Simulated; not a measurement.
# Ce2Sn5O, r2SCAN: a self-consistent calculation at fixed positions

Program: an electronic-structure code (development build), plane waves with its own PAW datasets. The cell is a crystal's, with a point defect. It was generated, and needn't be a real material.

## Input

Lengths are in Å, energies in eV and positions fractional. Keys for the starting density, mixing and convergence are left out.

```yaml
crystal:
  lattice:
    - [4.907121, -0.287876, -5.048945]
    - [-0.061323, 4.476046, 0.226553]
    - [4.497291, 0.16523, 4.639115]
  atoms:
    - { symbol: Ce, position: [0.013286, 0.005813, 0.018939] }
    - { symbol: Ce, position: [0.505024, 0.988275, 0.497364] }
    - { symbol: Sn, position: [0.277635, 0.504659, 0.765868] }
    - { symbol: Sn, position: [0.739771, 0.482898, 0.261202] }
    - { symbol: Sn, position: [0.002414, 0.008279, 0.483551] }
    - { symbol: O, position: [0.496037, 0.019775, 0.983843] }
    - { symbol: Sn, position: [0.241772, 0.509045, 0.266245] }
    - { symbol: Sn, position: [0.761881, 0.492555, 0.756536] }
kpoints:
  mp_grid: { grid: [3, 4, 3], shift: [0.5, 0.0, 0.0] }
magnetization:
  spin_polarized: false
scf:
  occupations: { method: fermi_dirac }
  lower_state_search: standard
hamiltonian:
  pseudopotentials: { kind: paw }
  xc: r2scan
basis:
  ecutwfc: 500
```

## Result

- Free energy: -43941.5932 eV per cell, -5492.6991 eV per atom (its zero depends on the PAW datasets)
- Energy extrapolated to zero smearing: -43941.4301 eV per cell
- Valence electrons: 100
- k-points at the start of the run: 19
- Spin: not polarised

Electrons near each atom are the smooth valence density's integral over a sphere (radii in Å: Ce 1.40, Sn 1.40, O 0.95). The spheres may overlap, only waves up to 11 Å⁻¹ are summed, and the values aren't ionic charges.

| Atom | Electrons |
|---|---|
| Ce 1 | 9.34 |
| Ce 2 | 9.32 |
| Sn 3 | 12.17 |
| Sn 4 | 12.24 |
| Sn 5 | 12.27 |
| O 6 | 5.34 |
| Sn 7 | 12.31 |
| Sn 8 | 12.21 |

Long-wave Fourier components of the smooth valence density, as its integral over the cell times exp(-iG·r), in electrons:

| h k l | d, Å | Re | Im |
|---|---|---|---|
| 1 0 0 | 7.018 | 5.23 | -0.69 |
| 0 0 1 | 6.452 | -6.82 | -1.96 |
| 1 0 -1 | 4.814 | -0.51 | 2.28 |
| 1 0 1 | 4.689 | -1.22 | -4.53 |
| 0 1 0 | 4.460 | -11.6 | -1.65 |
| 1 -1 0 | 3.918 | 3.57 | -0.06 |
| 0 1 1 | 3.757 | -4.62 | -2.20 |
| 1 1 0 | 3.627 | 7.74 | -1.20 |
| 0 1 -1 | 3.586 | -3.78 | 0.55 |
| 2 0 0 | 3.509 | -10.5 | 0.98 |
| 1 -1 -1 | 3.439 | -2.68 | -1.21 |
| 1 -1 1 | 3.265 | -2.94 | -1.97 |
| 0 0 2 | 3.226 | -11.2 | 7.05 |
| 1 1 1 | 3.199 | -3.30 | -1.08 |

This state isn't known to be the ground state.
